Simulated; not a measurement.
# YNi3, a composed functional: a self-consistent calculation at fixed positions

Program: an electronic-structure code (development build), plane waves with its own PAW datasets. The cell is a known structure type with other elements put in, at an estimated volume. It was generated, and needn't be a real material.

## Input

Lengths are in Å, energies in eV and positions fractional. Keys for the starting density, mixing and convergence are left out.

```yaml
crystal:
  lattice:
    - [3.837518, 0.0, 0.0]
    - [0.0, 3.837518, 0.0]
    - [0.0, 0.0, 3.837518]
  atoms:
    - { symbol: "Y", position: [0.0, 0.0, 0.0] }
    - { symbol: Ni, position: [0.0, 0.5, 0.5] }
    - { symbol: Ni, position: [0.5, 0.0, 0.5] }
    - { symbol: Ni, position: [0.5, 0.5, 0.0] }
kpoints:
  mp_grid: { grid: [5, 5, 5], shift: [0.5, 0.5, 0.5] }
magnetization:
  spin_polarized: false
scf:
  occupations: { method: fermi_dirac, width: 0.0289 }
  lower_state_search: "off"
hamiltonian:
  pseudopotentials: { kind: paw }
  xc: { exchange: { rpw86: 0.15, pbe: 0.85 }, correlation: pbe }
basis:
  ecutwfc: 420
```

## Result

- Free energy: -21386.6843 eV per cell, -5346.6711 eV per atom (its zero depends on the PAW datasets)
- Energy extrapolated to zero smearing: -21386.6713 eV per cell
- Valence electrons: 65
- k-points at the start of the run: 10
- Spin: not polarised

Electrons near each atom are the smooth valence density's integral over a sphere (radii in Å: Y 1.40, Ni 1.38). The spheres may overlap, only waves up to 11 Å⁻¹ are summed, and the values aren't ionic charges.

| Atom | Electrons |
|---|---|
| Y 1 | 9.31 |
| Ni 2 | 17.72 |
| Ni 3 | 17.72 |
| Ni 4 | 17.72 |

Long-wave Fourier components of the smooth valence density, as the integral over the cell of the density times exp(-iG·r), in electrons:

| h k l | d, Å | Re | Im |
|---|---|---|---|
| 0 0 1 | 3.837 | -8.28 | 0.00 |
| 0 1 0 | 3.837 | -8.28 | 0.00 |
| 1 0 0 | 3.837 | -8.28 | 0.00 |
| 0 1 1 | 2.713 | -8.25 | 0.00 |
| 0 1 -1 | 2.713 | -8.25 | 0.00 |
| 1 0 1 | 2.713 | -8.25 | 0.00 |
| 1 0 -1 | 2.713 | -8.25 | 0.00 |
| 1 1 0 | 2.713 | -8.25 | 0.00 |
| 1 -1 0 | 2.713 | -8.25 | 0.00 |
| 1 1 1 | 2.216 | 37.4 | 0.00 |
| 1 1 -1 | 2.216 | 37.4 | 0.00 |
| 1 -1 1 | 2.216 | 37.4 | 0.00 |
| 1 -1 -1 | 2.216 | 37.4 | 0.00 |
| 0 0 2 | 1.919 | 32.9 | 0.00 |

This state isn't known to be the ground state. Spin polarisation was switched off, and a magnetic state may lie much lower.
